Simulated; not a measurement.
# PtC2, a composed functional: a self-consistent calculation at fixed positions

Program: an electronic-structure code (development build), plane waves with its own PAW datasets. The cell is a known structure type with other elements put in, at an estimated volume. It was generated, and needn't be a real material.

## Input

Lengths are in Å, energies in eV and positions fractional. Keys for the starting density, mixing and convergence are left out.

```yaml
crystal:
  lattice:
    - [1.8669, 3.233564, 0.0]
    - [-1.8669, 3.233564, 0.0]
    - [0.0, 0.0, 2.373541]
  atoms:
    - { symbol: Pt, position: [0.0, 0.0, 0.0] }
    - { symbol: C, position: [0.3333, 0.3334, 0.5] }
    - { symbol: C, position: [0.6666, 0.6667, 0.5] }
kpoints:
  mp_grid: { grid: [4, 4, 5], shift: [0, 0, 0] }
magnetization:
  spin_polarized: false
scf:
  occupations: { method: gaussian, width: 0.0617 }
hamiltonian:
  pseudopotentials: { kind: paw }
  xc:
    exchange: pbe
    correlation: pbe
    exx: { coeff: 0.226, omega: 0.277 }
basis:
  ecutwfc: 420
```

## Result

The hybrid ran on the mesh above. Its free energy and density were then corrected to a 6×6×7 mesh, by adding the change that a PBE run showed between the two meshes.

- Free energy: -13016.2964 eV per cell, -4338.7655 eV per atom (its zero depends on the PAW datasets)
- Valence electrons: 26
- k-points at the start of the run: 21
- Spin: not polarised

Electrons near each atom are the smooth valence density's integral over a sphere (radii in Å: Pt 1.40, C 1.06). The spheres may overlap, only waves up to 11 Å⁻¹ are summed, and the values aren't ionic charges.

| Atom | Electrons |
|---|---|
| Pt 1 | 17.44 |
| C 2 | 3.36 |
| C 3 | 3.36 |

Long-wave Fourier components of the smooth valence density, as its integral over the cell times exp(-iG·r), in electrons:

| h k l | d, Å | Re | Im |
|---|---|---|---|
| 0 1 0 | 3.234 | 9.17 | 0.00 |
| 1 0 0 | 3.234 | 9.17 | 0.00 |
| 1 1 0 | 3.234 | 9.17 | 0.00 |
| 0 0 1 | 2.373 | 5.20 | 0.00 |
| 0 1 1 | 1.913 | 6.84 | 0.00 |
| 0 1 -1 | 1.913 | 6.84 | 0.00 |
| 1 0 1 | 1.913 | 6.84 | 0.00 |
| 1 0 -1 | 1.913 | 6.84 | 0.00 |
| 1 1 1 | 1.913 | 6.84 | 0.00 |
| 1 1 -1 | 1.913 | 6.84 | 0.00 |
| 1 -1 0 | 1.867 | 7.38 | 0.00 |
| 1 2 0 | 1.867 | 7.37 | 0.00 |
| 2 1 0 | 1.867 | 7.37 | 0.00 |
| 0 2 0 | 1.617 | 3.57 | 0.00 |

This state isn't known to be the ground state.
